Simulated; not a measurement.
# Al2HgS3, r2SCAN: a self-consistent calculation at fixed positions

Program: an electronic-structure code (development build), plane waves with its own PAW datasets. The cell is a crystal's, with a point defect. It was generated, and needn't be a real material.

## Input

Lengths are in Å, energies in eV and positions fractional. Keys for the starting density, mixing and convergence are left out.

```yaml
crystal:
  lattice:
    - [0.051986, 5.618081, 0.045846]
    - [5.480407, 0.051986, -0.016609]
    - [2.781722, 2.792179, -5.186876]
  atoms:
    - { symbol: Al, position: [0.498343, 0.456501, 0.020241] }
    - { symbol: Hg, position: [0.998612, 0.993875, 0.035216] }
    - { symbol: Al, position: [0.749246, 0.250556, 0.500583] }
    - { symbol: S, position: [0.565785, 0.128921, 0.270041] }
    - { symbol: S, position: [0.89201, 0.866977, 0.722024] }
    - { symbol: S, position: [0.135345, 0.594395, 0.296861] }
kpoints:
  mp_grid: { grid: [4, 4, 4], shift: [0.0, 0.0, 0.0] }
magnetization:
  spin_polarized: false
scf:
  occupations: { method: fermi_dirac }
  lower_state_search: "off"
hamiltonian:
  pseudopotentials: { kind: paw }
  xc: r2scan
basis:
  ecutwfc: 500
```

## Result

- Free energy: -17627.8634 eV per cell, -2937.9772 eV per atom (its zero depends on the PAW datasets)
- Energy extrapolated to zero smearing: -17627.8560 eV per cell
- Valence electrons: 44
- k-points at the start of the run: 36
- Spin: not polarised

Electrons near each atom are the smooth valence density's integral over a sphere (radii in Å: Al 1.40, Hg 1.40, S 1.32). The spheres may overlap, only waves up to 11 Å⁻¹ are summed, and the values aren't ionic charges.

| Atom | Electrons |
|---|---|
| Al 1 | 2.25 |
| Hg 2 | 18.53 |
| Al 3 | 1.92 |
| S 4 | 5.51 |
| S 5 | 5.28 |
| S 6 | 5.34 |

Long-wave Fourier components of the smooth valence density, as its integral over the cell times exp(-iG·r), in electrons:

| h k l | d, Å | Re | Im |
|---|---|---|---|
| 0 0 1 | 5.201 | 13.7 | -8.16 |
| 1 0 0 | 4.977 | 17.4 | 2.78 |
| 1 0 1 | 4.909 | 9.45 | 0.16 |
| 0 1 1 | 4.861 | 10.8 | 0.69 |
| 0 1 0 | 4.836 | 17.3 | 1.30 |
| 1 1 1 | 3.960 | 18.3 | -2.70 |
| 1 -1 0 | 3.886 | 11.5 | -1.80 |
| 1 1 0 | 3.161 | 12.8 | 9.34 |
| 1 1 2 | 3.140 | 12.8 | -13.3 |
| 1 -1 -1 | 3.137 | 14.3 | -5.71 |
| 1 -1 1 | 3.090 | 13.8 | 4.43 |
| 1 0 -1 | 2.972 | 13.5 | -0.06 |
| 0 1 2 | 2.938 | 9.76 | -7.47 |
| 1 0 2 | 2.929 | 11.3 | -5.94 |

This state isn't known to be the ground state.
